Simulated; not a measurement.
# Sr4P4K2In2, a composed functional: a self-consistent calculation at fixed positions

Program: an electronic-structure code (development build), plane waves with its own PAW datasets. The cell is a known structure type with other elements put in, at an estimated volume. It was generated, and needn't be a real material.

## Input

Lengths are in Å, energies in eV and positions fractional. Keys for the starting density, mixing and convergence are left out.

```yaml
crystal:
  lattice:
    - [0.0, 0.0, 6.755625]
    - [6.777644, 0.0, 0.0]
    - [3.388822, 7.592266, -3.377812]
  atoms:
    - { symbol: Sr, position: [0.82266, 0.41528, 0.64532] }
    - { symbol: Sr, position: [0.17734, 0.58472, 0.35468] }
    - { symbol: Sr, position: [0.67734, 0.0606, 0.35468] }
    - { symbol: Sr, position: [0.32266, 0.9394, 0.64532] }
    - { symbol: P, position: [0.59868, 0.6155, 0.19736] }
    - { symbol: P, position: [0.40132, 0.3845, 0.80264] }
    - { symbol: P, position: [0.90132, 0.81286, 0.80264] }
    - { symbol: P, position: [0.09868, 0.18714, 0.19736] }
    - { symbol: K, position: [0.25, 0.0, 0.0] }
    - { symbol: K, position: [0.75, 0.0, 0.0] }
    - { symbol: In, position: [0.75, 0.5, 0.0] }
    - { symbol: In, position: [0.25, 0.5, 0.0] }
kpoints:
  mp_grid: { grid: [3, 3, 3], shift: [0.0, 0.0, 0.0] }
magnetization:
  spin_polarized: false
scf:
  occupations: { method: fermi_dirac, width: 0.1168 }
  lower_state_search: "off"
hamiltonian:
  pseudopotentials: { kind: paw }
  xc: { exchange: rpbe, correlation: pbe }
basis:
  ecutwfc: 420
```

## Result

- Free energy: -31539.6955 eV per cell, -2628.3080 eV per atom (its zero depends on the PAW datasets)
- Energy extrapolated to zero smearing: -31539.5358 eV per cell
- Valence electrons: 104
- k-points at the start of the run: 8
- Spin: not polarised

Electrons near each atom are the smooth valence density's integral over a sphere (radii in Å: Sr 1.40, P 1.39, K 1.40, In 1.40). The spheres may overlap, only waves up to 11 Å⁻¹ are summed, and the values aren't ionic charges.

| Atom | Electrons |
|---|---|
| Sr 1 | 7.98 |
| Sr 2 | 7.98 |
| Sr 3 | 7.98 |
| Sr 4 | 7.98 |
| P 5 | 4.38 |
| P 6 | 4.38 |
| P 7 | 4.38 |
| P 8 | 4.38 |
| K 9 | 8.01 |
| K 10 | 8.01 |
| In 11 | 11.54 |
| In 12 | 11.54 |

Long-wave Fourier components of the smooth valence density, as its integral over the cell times exp(-iG·r), in electrons:

| h k l | d, Å | Re | Im |
|---|---|---|---|
| 0 0 1 | 7.592 | 24.2 | 0.00 |
| 0 1 0 | 6.189 | -9.15 | 0.00 |
| 0 1 1 | 6.189 | -9.15 | 0.00 |
| 0 1 2 | 4.055 | -7.14 | 0.00 |
| 0 1 -1 | 4.055 | -7.14 | 0.00 |
| 1 1 1 | 4.048 | 8.11 | 0.00 |
| 1 1 -1 | 4.048 | -8.11 | 0.00 |
| 1 -1 0 | 4.048 | -8.11 | 0.00 |
| 1 -1 -2 | 4.048 | 8.11 | 0.00 |
| 0 0 2 | 3.796 | 15.6 | 0.00 |
| 0 2 1 | 3.389 | -1.09 | 0.00 |
| 2 0 -1 | 3.378 | 2.09 | 0.00 |
| 0 2 0 | 3.095 | 35.0 | 0.00 |
| 0 2 2 | 3.095 | 35.0 | 0.00 |

This state isn't known to be the ground state.
